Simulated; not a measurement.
# Y6MoSb2, PBEsol: a self-consistent calculation at fixed positions

Program: an electronic-structure code (development build), plane waves with its own PAW datasets. The cell is a known structure type with other elements put in, at an estimated volume. It was generated, and needn't be a real material.

## Input

Lengths are in Å, energies in eV and positions fractional. Keys for the starting density, mixing and convergence are left out.

```yaml
crystal:
  lattice:
    - [8.101151, 0.0, 0.0]
    - [-4.050576, 7.015808, 0.0]
    - [0.0, 0.0, 4.163781]
  atoms:
    - { symbol: "Y", position: [0.236, 0.0, 0.0] }
    - { symbol: "Y", position: [0.764, 0.764, 0.0] }
    - { symbol: "Y", position: [0.0, 0.236, 0.0] }
    - { symbol: "Y", position: [0.597, 0.0, 0.5] }
    - { symbol: "Y", position: [0.403, 0.403, 0.5] }
    - { symbol: "Y", position: [0.0, 0.597, 0.5] }
    - { symbol: Mo, position: [0.0, 0.0, 0.5] }
    - { symbol: Sb, position: [0.3333, 0.6667, 0.0] }
    - { symbol: Sb, position: [0.6667, 0.3333, 0.0] }
kpoints:
  mp_grid: { grid: [3, 3, 4], shift: [0.0, 0.0, 0.0] }
magnetization:
  spin_polarized: false
scf:
  occupations: { method: fermi_dirac }
  lower_state_search: "off"
hamiltonian:
  pseudopotentials: { kind: paw }
  xc: pbesol
basis:
  ecutwfc: 420
```

## Result

- Free energy: -40489.1493 eV per cell, -4498.7944 eV per atom (its zero depends on the PAW datasets)
- Energy extrapolated to zero smearing: -40489.0117 eV per cell
- Valence electrons: 110
- k-points at the start of the run: 12
- Spin: not polarised

Electrons near each atom are the smooth valence density's integral over a sphere (radii in Å: Y 1.40, Mo 1.40, Sb 1.40). The spheres may overlap, only waves up to 11 Å⁻¹ are summed, and the values aren't ionic charges.

| Atom | Electrons |
|---|---|
| Y 1 | 9.06 |
| Y 2 | 9.06 |
| Y 3 | 9.06 |
| Y 4 | 8.85 |
| Y 5 | 8.85 |
| Y 6 | 8.85 |
| Mo 7 | 12.79 |
| Sb 8 | 13.29 |
| Sb 9 | 13.29 |

Long-wave Fourier components of the smooth valence density, as its integral over the cell times exp(-iG·r), in electrons:

| h k l | d, Å | Re | Im |
|---|---|---|---|
| 0 1 0 | 7.016 | 4.22 | 0.00 |
| 1 0 0 | 7.016 | 4.22 | 0.00 |
| 1 -1 0 | 7.016 | 4.20 | 0.00 |
| 0 0 1 | 4.164 | 12.2 | 0.00 |
| 1 1 0 | 4.051 | 17.3 | 1.81 |
| 1 -2 0 | 4.051 | 17.3 | 1.81 |
| 2 -1 0 | 4.051 | 17.3 | -1.81 |
| 0 1 1 | 3.581 | -7.88 | 0.00 |
| 0 1 -1 | 3.581 | -7.88 | 0.00 |
| 1 0 1 | 3.581 | -7.88 | 0.00 |
| 1 0 -1 | 3.581 | -7.88 | 0.00 |
| 1 -1 1 | 3.581 | -7.89 | 0.00 |
| 1 -1 -1 | 3.581 | -7.89 | 0.00 |
| 0 2 0 | 3.508 | 3.20 | 0.00 |

This state isn't known to be the ground state.
